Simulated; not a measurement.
# CuO5H2TiLa, a composed functional: a self-consistent calculation at fixed positions

Program: an electronic-structure code (development build), plane waves with its own PAW datasets. The cell is a stack of two films. It was generated, and needn't be a real material.

## Input

Lengths are in Å, energies in eV and positions fractional. Keys for the starting density, mixing and convergence are left out.

```yaml
crystal:
  lattice:
    - [3.568246, -0.029235, -0.116796]
    - [0.780099, 3.422425, 0.076238]
    - [-0.297653, 0.278549, 9.080496]
  atoms:
    - { symbol: Cu, position: [0.956931, 0.903633, 0.332744], spin: 2.1 }
    - { symbol: O, position: [0.261908, 0.225262, 0.050585], spin: 2.1 }
    - { symbol: O, position: [0.611773, 0.567149, 0.252748], spin: 2.1 }
    - { symbol: H, position: [0.256978, 0.256315, 0.124273], spin: 2.1 }
    - { symbol: H, position: [0.600912, 0.566875, 0.156605], spin: 2.1 }
    - { symbol: O, position: [0.434745, 0.509904, 0.821066], spin: 2.1 }
    - { symbol: O, position: [0.924686, 0.006149, 0.822299], spin: 2.1 }
    - { symbol: O, position: [0.938404, 0.479895, 0.54644], spin: 2.1 }
    - { symbol: Ti, position: [0.928985, 0.501345, 0.822887], spin: 2.1 }
    - { symbol: La, position: [0.44036, 0.973136, 0.545467], spin: 2.1 }
kpoints:
  mp_grid: { grid: [5, 5, 2], shift: [0.5, 0.5, 0.0] }
magnetization:
  spin_polarized: true
scf:
  occupations: { method: gaussian, width: 0.031 }
  lower_state_search: "off"
hamiltonian:
  pseudopotentials: { kind: paw }
  xc: { exchange: r2scan, correlation: pbesol }
basis:
  ecutwfc: 500
```

## Result

- Free energy: -18297.2935 eV per cell, -1829.7294 eV per atom (its zero depends on the PAW datasets)
- Valence electrons: 74
- Spin: collinear
- Total spin moment of the cell: about 0.2 μB

Electrons near each atom are the smooth valence density's integral over a sphere (radii in Å: Cu 1.40, O 0.95, H 0.66, Ti 1.40, La 1.40). The spheres may overlap, only waves up to 11 Å⁻¹ are summed, and the values aren't ionic charges. The spin moments are the program's own, from other spheres that don't overlap.

| Atom | Electrons | Spin moment, μB |
|---|---|---|
| Cu 1 | 18.41 | 0.00 |
| O 2 | 6.08 | 0.00 |
| O 3 | 5.90 | 0.00 |
| H 4 | 2.16 | 0.00 |
| H 5 | 1.33 | 0.00 |
| O 6 | 5.86 | 0.11 |
| O 7 | 5.90 | 0.10 |
| O 8 | 5.78 | 0.00 |
| Ti 9 | 12.97 | -0.02 |
| La 10 | 8.45 | 0.00 |

Long-wave Fourier components of the smooth valence density, as its integral over the cell times exp(-iG·r), in electrons:

| h k l | d, Å | Re | Im |
|---|---|---|---|
| 0 0 1 | 9.054 | -7.06 | -0.12 |
| 0 0 2 | 4.527 | -11.7 | 19.0 |
| 1 0 0 | 3.478 | 17.1 | 5.74 |
| 0 1 0 | 3.424 | 0.70 | 5.86 |
| 1 0 -1 | 3.333 | -6.64 | -3.13 |
| 0 1 1 | 3.268 | -1.30 | -22.4 |
| 1 0 1 | 3.166 | -3.40 | -7.89 |
| 0 1 -1 | 3.141 | -15.8 | 3.80 |
| 0 0 3 | 3.018 | -4.92 | 3.32 |
| 1 0 -2 | 2.866 | 1.93 | -27.1 |
| 0 1 2 | 2.813 | -7.56 | -4.40 |
| 1 1 0 | 2.757 | 1.47 | 2.74 |
| 1 0 2 | 2.661 | -14.6 | 6.32 |
| 0 1 -2 | 2.655 | 11.9 | -14.4 |

This state isn't known to be the ground state.
